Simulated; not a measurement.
# YPd2Sn, BLYP: a self-consistent calculation at fixed positions

Program: an electronic-structure code (development build), plane waves with its own PAW datasets. The cell matches entry 1523933 of the Crystallography Open Database, at 0.979 times its volume per atom.

## Input

Lengths are in Å, energies in eV and positions fractional. Keys for the starting density, mixing and convergence are left out.

```yaml
crystal:
  lattice:
    - [0.0, 3.335264, 3.335264]
    - [3.335264, 0.0, 3.335264]
    - [3.335264, 3.335264, 0.0]
  atoms:
    - { symbol: "Y", position: [0.5, 0.5, 0.5] }
    - { symbol: Pd, position: [0.25, 0.25, 0.25] }
    - { symbol: Pd, position: [0.75, 0.75, 0.75] }
    - { symbol: Sn, position: [0.0, 0.0, 0.0] }
kpoints:
  mp_grid: { grid: [5, 5, 5], shift: [0.0, 0.0, 0.0] }
magnetization:
  spin_polarized: false
scf:
  occupations: { method: fermi_dirac, width: 0.0367 }
  lower_state_search: "off"
hamiltonian:
  pseudopotentials: { kind: paw }
  xc: blyp
basis:
  ecutwfc: 420
```

## Result

- Free energy: -23879.8579 eV per cell, -5969.9645 eV per atom (its zero depends on the PAW datasets)
- Energy extrapolated to zero smearing: -23879.8513 eV per cell
- Valence electrons: 61
- k-points at the start of the run: 10
- Spin: not polarised

Electrons near each atom are the smooth valence density's integral over a sphere (radii in Å: Y 1.40, Pd 1.40, Sn 1.40). The spheres may overlap, only waves up to 11 Å⁻¹ are summed, and the values aren't ionic charges.

| Atom | Electrons |
|---|---|
| Y 1 | 9.04 |
| Pd 2 | 17.42 |
| Pd 3 | 17.42 |
| Sn 4 | 12.40 |

Long-wave Fourier components of the smooth valence density, as its integral over the cell times exp(-iG·r), in electrons:

| h k l | d, Å | Re | Im |
|---|---|---|---|
| 0 0 1 | 3.851 | 3.09 | 0.00 |
| 0 1 0 | 3.851 | 3.09 | 0.00 |
| 1 0 0 | 3.851 | 3.09 | 0.00 |
| 1 1 1 | 3.851 | 3.09 | 0.00 |
| 0 1 1 | 3.335 | -10.5 | 0.00 |
| 1 0 1 | 3.335 | -10.5 | 0.00 |
| 1 1 0 | 3.335 | -10.5 | 0.00 |
| 0 1 -1 | 2.358 | 28.7 | 0.00 |
| 1 0 -1 | 2.358 | 28.7 | 0.00 |
| 1 1 2 | 2.358 | 28.7 | 0.00 |
| 1 -1 0 | 2.358 | 28.7 | 0.00 |
| 1 2 1 | 2.358 | 28.7 | 0.00 |
| 2 1 1 | 2.358 | 28.7 | 0.00 |
| 0 1 2 | 2.011 | 2.37 | 0.00 |

This state isn't known to be the ground state.
